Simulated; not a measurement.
# Ge4Lu4Au4, PBE: a self-consistent calculation at fixed positions

Program: an electronic-structure code (development build), plane waves with its own PAW datasets. The cell is disordered. It was generated, and needn't be a real material.

## Input

Lengths are in Å, energies in eV and positions fractional. Keys for the starting density, mixing and convergence are left out.

```yaml
crystal:
  lattice:
    - [6.100682, 0.622472, 0.038584]
    - [0.514166, 5.244749, 0.929444]
    - [-0.384943, -1.367665, 7.781575]
  atoms:
    - { symbol: Ge, position: [0.326855, 0.119348, 0.7276] }
    - { symbol: Ge, position: [0.638466, 0.228914, 0.354637] }
    - { symbol: Ge, position: [0.655459, 0.704769, 0.812423] }
    - { symbol: Ge, position: [0.613593, 0.699193, 0.505554] }
    - { symbol: Lu, position: [0.619804, 0.15093, 0.009166] }
    - { symbol: Lu, position: [0.815925, 0.609302, 0.192953] }
    - { symbol: Lu, position: [0.212418, 0.701365, 0.895716] }
    - { symbol: Lu, position: [0.031303, 0.928672, 0.499216] }
    - { symbol: Au, position: [0.378026, 0.923196, 0.258549] }
    - { symbol: Au, position: [0.686086, 0.28242, 0.665649] }
    - { symbol: Au, position: [0.134201, 0.21991, 0.028165] }
    - { symbol: Au, position: [0.274185, 0.409511, 0.473999] }
kpoints:
  mp_grid: { grid: [3, 4, 3], shift: [0.0, 0.0, 0.5] }
magnetization:
  spin_polarized: false
scf:
  occupations: { method: fermi_dirac }
  lower_state_search: "off"
hamiltonian:
  pseudopotentials: { kind: paw }
  xc: pbe
basis:
  ecutwfc: 420
```

## Result

- Free energy: -128708.5448 eV per cell, -10725.7121 eV per atom (its zero depends on the PAW datasets)
- Energy extrapolated to zero smearing: -128708.4279 eV per cell
- Valence electrons: 232
- k-points at the start of the run: 19
- Spin: not polarised

Electrons near each atom are the smooth valence density's integral over a sphere (radii in Å: Ge 1.40, Lu 1.40, Au 1.40). The spheres may overlap, only waves up to 11 Å⁻¹ are summed, and the values aren't ionic charges.

| Atom | Electrons |
|---|---|
| Ge 1 | 13.20 |
| Ge 2 | 13.31 |
| Ge 3 | 13.12 |
| Ge 4 | 13.21 |
| Lu 5 | 23.00 |
| Lu 6 | 22.90 |
| Lu 7 | 22.81 |
| Lu 8 | 22.92 |
| Au 9 | 18.05 |
| Au 10 | 18.14 |
| Au 11 | 17.97 |
| Au 12 | 17.98 |

Long-wave Fourier components of the smooth valence density, as the integral over the cell of the density times exp(-iG·r), in electrons:

| h k l | d, Å | Re | Im |
|---|---|---|---|
| 0 0 1 | 7.896 | -1.15 | -2.31 |
| 1 0 0 | 6.002 | -20.5 | 1.54 |
| 0 1 0 | 5.247 | 12.6 | -3.83 |
| 1 0 -1 | 4.924 | -13.0 | 3.52 |
| 1 0 1 | 4.645 | 10.6 | -7.30 |
| 1 1 0 | 4.402 | 1.55 | 2.27 |
| 0 1 1 | 4.388 | 2.62 | -3.51 |
| 0 1 -1 | 4.353 | -3.74 | -3.73 |
| 0 0 2 | 3.948 | 24.8 | 7.49 |
| 1 1 -1 | 3.907 | -9.78 | -24.9 |
| 1 1 1 | 3.786 | -30.4 | 19.3 |
| 1 -1 0 | 3.615 | -7.71 | -33.4 |
| 1 0 -2 | 3.394 | -5.00 | -11.1 |
| 1 -1 -1 | 3.340 | -27.1 | -0.22 |

This state isn't known to be the ground state.
